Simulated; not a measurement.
# Ag2As6, PBEsol: a self-consistent calculation at fixed positions

Program: an electronic-structure code (development build), plane waves with its own PAW datasets. The cell is a known structure type with other elements put in, at an estimated volume. It was generated, and needn't be a real material.

## Input

Lengths are in Å, energies in eV and positions fractional. Keys for the starting density, mixing and convergence are left out.

```yaml
crystal:
  lattice:
    - [5.401263, 0.0, 0.0]
    - [0.0, 5.401263, 0.0]
    - [0.0, 0.0, 5.401263]
  atoms:
    - { symbol: Ag, position: [0.0, 0.0, 0.0] }
    - { symbol: Ag, position: [0.5, 0.5, 0.5] }
    - { symbol: As, position: [0.25, 0.0, 0.5] }
    - { symbol: As, position: [0.5, 0.75, 0.0] }
    - { symbol: As, position: [0.75, 0.0, 0.5] }
    - { symbol: As, position: [0.5, 0.25, 0.0] }
    - { symbol: As, position: [0.0, 0.5, 0.75] }
    - { symbol: As, position: [0.0, 0.5, 0.25] }
kpoints:
  mp_grid: { grid: [4, 4, 4], shift: [0.0, 0.0, 0.0] }
magnetization:
  spin_polarized: false
scf:
  occupations: { method: gaussian, width: 0.0607 }
  lower_state_search: "off"
hamiltonian:
  pseudopotentials: { kind: paw }
  xc: pbesol
basis:
  ecutwfc: 420
```

## Result

- Free energy: -43918.2660 eV per cell, -5489.7833 eV per atom (its zero depends on the PAW datasets)
- Energy extrapolated to zero smearing: -43918.2533 eV per cell
- Valence electrons: 128
- k-points at the start of the run: 10
- Spin: not polarised

Electrons near each atom are the smooth valence density's integral over a sphere (radii in Å: Ag 1.40, As 1.40). The spheres may overlap, only waves up to 11 Å⁻¹ are summed, and the values aren't ionic charges.

| Atom | Electrons |
|---|---|
| Ag 1 | 17.99 |
| Ag 2 | 17.99 |
| As 3 | 13.76 |
| As 4 | 13.76 |
| As 5 | 13.76 |
| As 6 | 13.76 |
| As 7 | 13.76 |
| As 8 | 13.76 |

Long-wave Fourier components of the smooth valence density, as its integral over the cell times exp(-iG·r), in electrons:

| h k l | d, Å | Re | Im |
|---|---|---|---|
| 0 1 1 | 3.819 | 6.27 | 0.00 |
| 0 1 -1 | 3.819 | 6.27 | 0.00 |
| 1 0 1 | 3.819 | 6.27 | 0.00 |
| 1 0 -1 | 3.819 | 6.27 | 0.00 |
| 1 1 0 | 3.819 | 6.27 | 0.00 |
| 1 -1 0 | 3.819 | 6.27 | 0.00 |
| 0 0 2 | 2.701 | 41.8 | 0.00 |
| 0 2 0 | 2.701 | 41.8 | 0.00 |
| 2 0 0 | 2.701 | 41.8 | 0.00 |
| 0 1 2 | 2.416 | 33.9 | 0.00 |
| 0 1 -2 | 2.416 | 33.9 | 0.00 |
| 0 2 1 | 2.416 | -33.9 | 0.00 |
| 0 2 -1 | 2.416 | -33.9 | 0.00 |
| 1 0 2 | 2.416 | -33.9 | 0.00 |

This state isn't known to be the ground state.
